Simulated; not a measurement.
# TiS4LiLuRb, a composed functional +U: a self-consistent calculation at fixed positions

Program: an electronic-structure code (development build), plane waves with its own PAW datasets. The cell is a stack of two films. It was generated, and needn't be a real material.

## Input

Lengths are in Å, energies in eV and positions fractional. Keys for the starting density, mixing and convergence are left out.

```yaml
crystal:
  lattice:
    - [3.64675, 0.025668, -0.106854]
    - [-1.801146, 3.207562, 0.042172]
    - [-0.416676, -0.050681, 14.786457]
  atoms:
    - { symbol: Ti, position: [0.076292, 0.596461, 0.123687], spin: 1.0 }
    - { symbol: S, position: [0.41583, 0.269819, 0.208459] }
    - { symbol: S, position: [0.758304, 0.942692, 0.040112] }
    - { symbol: Li, position: [0.077621, 0.597961, 0.291583] }
    - { symbol: S, position: [0.875331, 0.417851, 0.400854] }
    - { symbol: S, position: [0.199305, 0.087484, 0.779756] }
    - { symbol: Lu, position: [0.874027, 0.414611, 0.899335] }
    - { symbol: Rb, position: [0.546548, 0.749696, 0.589774] }
kpoints:
  mp_grid: { grid: [6, 6, 2], shift: [0.0, 0.0, 0.0] }
magnetization:
  spin_polarized: true
scf:
  occupations: { method: cold, width: 0.0263 }
hamiltonian:
  pseudopotentials: { kind: paw }
  xc: { exchange: r2scan, correlation: pbe }
  hubbard:
    projectors: all-electron-ortho-atomic
    sites: [{ species: Ti, l: d, u_eff: 5.01 }]
total_charge: 1
basis:
  ecutwfc: 500
```

## Result

- Free energy: -24365.7235 eV per cell, -3045.7154 eV per atom (its zero depends on the PAW datasets)
- Energy extrapolated to zero smearing: -24365.7234 eV per cell
- Valence electrons: 72
- k-points at the start of the run: 40
- Spin: collinear
- Total spin moment of the cell: about -0.1 μB

Electrons near each atom are the smooth valence density's integral over a sphere (radii in Å: Ti 1.40, S 1.32, Li 1.40, Lu 1.40, Rb 1.40). The spheres may overlap, only waves up to 11 Å⁻¹ are summed, and the values aren't ionic charges. The spin moments are the program's own, from other spheres that don't overlap.

| Atom | Electrons | Spin moment, μB |
|---|---|---|
| Ti 1 | 10.88 | 0.88 |
| S 2 | 5.53 | -0.06 |
| S 3 | 5.60 | -0.02 |
| Li 4 | 3.82 | 0.00 |
| S 5 | 5.11 | -0.40 |
| S 6 | 5.28 | 0.00 |
| Lu 7 | 22.73 | 0.00 |
| Rb 8 | 7.45 | 0.00 |

Eigenvalues of the Hubbard occupation matrices (spin up; spin down):

- Ti 1 3d: 0.07 0.10 0.24 0.35 0.98; 0.05 0.06 0.08 0.20 0.26

Long-wave Fourier components of the smooth valence density, as its integral over the cell times exp(-iG·r), in electrons:

| h k l | d, Å | Re | Im |
|---|---|---|---|
| 0 0 1 | 14.768 | 23.4 | 3.32 |
| 0 0 2 | 7.384 | 4.75 | 7.62 |
| 0 0 3 | 4.923 | -12.0 | 12.8 |
| 0 0 4 | 3.692 | -22.5 | 4.53 |
| 0 1 0 | 3.220 | -20.7 | -4.10 |
| 1 0 0 | 3.189 | 17.2 | 10.3 |
| 1 0 -1 | 3.152 | 24.1 | 6.27 |
| 1 -1 0 | 3.152 | -22.8 | -3.64 |
| 0 1 -1 | 3.150 | -16.2 | -7.68 |
| 0 1 1 | 3.142 | -5.99 | -6.80 |
| 1 -1 -1 | 3.112 | -14.6 | -4.92 |
| 1 0 1 | 3.083 | 7.50 | 7.79 |
| 1 -1 1 | 3.054 | -15.9 | -6.14 |
| 1 0 -2 | 2.986 | 16.2 | -1.48 |

This state isn't known to be the ground state.
